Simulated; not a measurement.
# TlCs2Ca6Mo, PBE: a self-consistent calculation at fixed positions

Program: an electronic-structure code (development build), plane waves with its own PAW datasets. The cell is disordered. It was generated, and needn't be a real material.

## Input

Lengths are in Å, energies in eV and positions fractional. Keys for the starting density, mixing and convergence are left out.

```yaml
crystal:
  lattice:
    - [6.456507, 0.34489, 1.12877]
    - [-1.001027, 7.140684, -0.275221]
    - [-1.886109, 0.254237, 6.950196]
  atoms:
    - { symbol: Tl, position: [0.632688, 0.744641, 0.21876] }
    - { symbol: Cs, position: [0.257429, 0.422619, 0.084937] }
    - { symbol: Cs, position: [0.751746, 0.563679, 0.822501] }
    - { symbol: Ca, position: [0.229454, 0.270335, 0.620899] }
    - { symbol: Ca, position: [0.338533, 0.999216, 0.320788] }
    - { symbol: Ca, position: [0.289141, 0.737359, 0.667814] }
    - { symbol: Ca, position: [0.633677, 0.075242, 0.810798] }
    - { symbol: Ca, position: [0.733151, 0.240493, 0.209284] }
    - { symbol: Ca, position: [0.078199, 0.970286, 0.936341] }
    - { symbol: Mo, position: [0.957606, 0.566552, 0.404745] }
kpoints:
  mp_grid: { grid: [3, 3, 3], shift: [0.5, 0.5, 0.5] }
magnetization:
  spin_polarized: false
scf:
  occupations: { method: fermi_dirac }
  lower_state_search: "off"
hamiltonian:
  pseudopotentials: { kind: paw }
  xc: pbe
basis:
  ecutwfc: 420
```

## Result

- Free energy: -38632.9885 eV per cell, -3863.2989 eV per atom (its zero depends on the PAW datasets)
- Energy extrapolated to zero smearing: -38632.7769 eV per cell
- Valence electrons: 105
- k-points at the start of the run: 14
- Spin: not polarised

Electrons near each atom are the smooth valence density's integral over a sphere (radii in Å: Tl 1.40, Cs 1.40, Ca 1.40, Mo 1.40). The spheres may overlap, only waves up to 11 Å⁻¹ are summed, and the values aren't ionic charges.

| Atom | Electrons |
|---|---|
| Tl 1 | 11.37 |
| Cs 2 | 6.74 |
| Cs 3 | 6.73 |
| Ca 4 | 8.49 |
| Ca 5 | 8.55 |
| Ca 6 | 8.57 |
| Ca 7 | 8.49 |
| Ca 8 | 8.51 |
| Ca 9 | 8.52 |
| Mo 10 | 12.38 |

Long-wave Fourier components of the smooth valence density, as its integral over the cell times exp(-iG·r), in electrons:

| h k l | d, Å | Re | Im |
|---|---|---|---|
| 0 1 0 | 7.183 | -1.04 | 5.04 |
| 0 0 1 | 7.175 | 0.22 | -6.85 |
| 1 0 0 | 6.511 | -0.43 | -1.62 |
| 0 1 1 | 5.145 | 12.1 | 1.34 |
| 1 -1 0 | 5.051 | -8.82 | -5.38 |
| 1 0 -1 | 5.045 | -14.8 | 7.18 |
| 0 1 -1 | 5.010 | 5.90 | -8.10 |
| 1 0 1 | 4.625 | 5.90 | 11.2 |
| 1 1 0 | 4.625 | -13.6 | -6.68 |
| 1 -1 -1 | 4.309 | 12.7 | 2.12 |
| 1 -1 1 | 3.973 | 10.0 | 7.78 |
| 1 1 -1 | 3.969 | 22.1 | -6.64 |
| 1 1 1 | 3.811 | 6.26 | 12.4 |
| 0 2 0 | 3.592 | 0.27 | -9.73 |

This state isn't known to be the ground state.
